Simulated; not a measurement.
# Te5NaSc2, a composed functional: a self-consistent calculation at fixed positions

Program: an electronic-structure code (development build), plane waves with its own PAW datasets. The cell is a crystal's, with a point defect. It was generated, and needn't be a real material.

## Input

Lengths are in Å, energies in eV and positions fractional. Keys for the starting density, mixing and convergence are left out.

```yaml
crystal:
  lattice:
    - [6.641746, 3.737799, -0.095117]
    - [-2.181017, 3.680819, -0.07103]
    - [-2.218895, 1.05914, 7.751344]
  atoms:
    - { symbol: Te, position: [0.990116, 0.013203, 0.001604] }
    - { symbol: Na, position: [0.486372, 0.507606, 0.993997] }
    - { symbol: Sc, position: [0.238803, 0.221367, 0.517549] }
    - { symbol: Sc, position: [0.756224, 0.746756, 0.503417] }
    - { symbol: Te, position: [0.143816, 0.610829, 0.747775] }
    - { symbol: Te, position: [0.614847, 0.133385, 0.725893] }
    - { symbol: Te, position: [0.381461, 0.848063, 0.275664] }
    - { symbol: Te, position: [0.882867, 0.332199, 0.305497] }
kpoints:
  mp_grid: { grid: [3, 4, 3], shift: [0.5, 0.0, 0.5] }
magnetization:
  spin_polarized: false
scf:
  occupations: { method: fermi_dirac }
  lower_state_search: "off"
hamiltonian:
  pseudopotentials: { kind: paw }
  xc: { exchange: { rpbe: 0.66, rpw86: 0.34 }, correlation: lda }
basis:
  ecutwfc: 420
```

## Result

- Free energy: -41157.9398 eV per cell, -5144.7425 eV per atom (its zero depends on the PAW datasets)
- Energy extrapolated to zero smearing: -41157.7867 eV per cell
- Valence electrons: 111
- k-points at the start of the run: 19
- Spin: not polarised

Electrons near each atom are the smooth valence density's integral over a sphere (radii in Å: Te 1.40, Na 1.40, Sc 1.40). The spheres may overlap, only waves up to 11 Å⁻¹ are summed, and the values aren't ionic charges.

| Atom | Electrons |
|---|---|
| Te 1 | 13.97 |
| Na 2 | 8.21 |
| Sc 3 | 9.37 |
| Sc 4 | 9.36 |
| Te 5 | 14.20 |
| Te 6 | 14.20 |
| Te 7 | 14.17 |
| Te 8 | 14.23 |

Long-wave Fourier components of the smooth valence density, as its integral over the cell times exp(-iG·r), in electrons:

| h k l | d, Å | Re | Im |
|---|---|---|---|
| 0 0 1 | 7.766 | -6.41 | 2.35 |
| 1 0 0 | 7.487 | 5.35 | -1.73 |
| 1 0 -1 | 5.973 | 2.12 | -1.13 |
| 1 0 1 | 4.950 | 5.80 | -4.21 |
| 0 1 0 | 4.158 | 5.43 | -2.35 |
| 0 1 1 | 4.088 | 4.50 | -0.32 |
| 0 0 2 | 3.883 | -8.52 | 5.60 |
| 2 0 0 | 3.744 | 4.26 | 2.50 |
| 1 0 -2 | 3.743 | 9.13 | -0.66 |
| 1 -1 -1 | 3.708 | 6.00 | 2.38 |
| 1 1 0 | 3.670 | 7.76 | -1.25 |
| 2 0 -1 | 3.648 | -11.2 | 3.25 |
| 1 -1 0 | 3.601 | -10.5 | 8.00 |
| 1 1 1 | 3.479 | -10.8 | 1.10 |

This state isn't known to be the ground state.
